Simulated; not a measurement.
# Pt3Sc, a composed functional: a self-consistent calculation at fixed positions

Program: an electronic-structure code (development build), plane waves with its own PAW datasets. The cell is a crystal's, with a point defect. It was generated, and needn't be a real material.

## Input

Lengths are in Å, energies in eV and positions fractional. Keys for the starting density, mixing and convergence are left out.

```yaml
crystal:
  lattice:
    - [3.917628, 0.078842, -0.036541]
    - [0.078842, 4.017615, -0.036371]
    - [-0.036541, -0.036371, 4.061078]
  atoms:
    - { symbol: Pt, position: [0.978568, 0.99337, 0.995718] }
    - { symbol: Pt, position: [0.999223, 0.502132, 0.503744] }
    - { symbol: Sc, position: [0.522581, 0.994066, 0.500062] }
    - { symbol: Pt, position: [0.497054, 0.498653, 0.010213] }
kpoints:
  mp_grid: { grid: [3, 3, 3], shift: [0, 0, 0] }
magnetization:
  spin_polarized: false
scf:
  occupations: { method: fermi_dirac, width: 0.0712 }
hamiltonian:
  pseudopotentials: { kind: paw }
  xc: { exchange: pbesol, correlation: pbesol, exx: { coeff: 0.076 } }
basis:
  ecutwfc: 420
```

## Result

The hybrid ran on the mesh above. Its free energy and density were then corrected to a 5×5×5 mesh, by adding the change that a PBEsol run showed between the two meshes.

- Free energy: -39303.9097 eV per cell, -9825.9774 eV per atom (its zero depends on the PAW datasets)
- Valence electrons: 65
- k-points at the start of the run: 14
- Spin: not polarised

Electrons near each atom are the smooth valence density's integral over a sphere (radii in Å: Pt 1.40, Sc 1.40). The spheres may overlap, only waves up to 11 Å⁻¹ are summed, and the values aren't ionic charges.

| Atom | Electrons |
|---|---|
| Pt 1 | 17.08 |
| Pt 2 | 17.07 |
| Sc 3 | 9.81 |
| Pt 4 | 17.07 |

Long-wave Fourier components of the smooth valence density, as its integral over the cell times exp(-iG·r), in electrons:

| h k l | d, Å | Re | Im |
|---|---|---|---|
| 0 0 1 | 4.060 | 5.64 | -0.18 |
| 0 1 0 | 4.015 | -5.65 | 0.92 |
| 1 0 0 | 3.915 | 5.51 | 2.71 |
| 0 1 -1 | 2.880 | 4.40 | -0.74 |
| 1 1 0 | 2.860 | 4.19 | 2.84 |
| 1 0 -1 | 2.844 | -4.36 | -0.90 |
| 0 1 1 | 2.830 | 4.27 | 0.67 |
| 1 0 1 | 2.793 | -4.40 | 1.43 |
| 1 -1 0 | 2.749 | 4.18 | 1.90 |
| 1 1 -1 | 2.367 | 29.5 | 1.58 |
| 1 1 1 | 2.311 | 28.5 | 0.55 |
| 1 -1 -1 | 2.277 | 28.0 | 0.58 |
| 1 -1 1 | 2.276 | 28.0 | -0.37 |
| 0 0 2 | 2.030 | 23.6 | -0.79 |

This state isn't known to be the ground state.
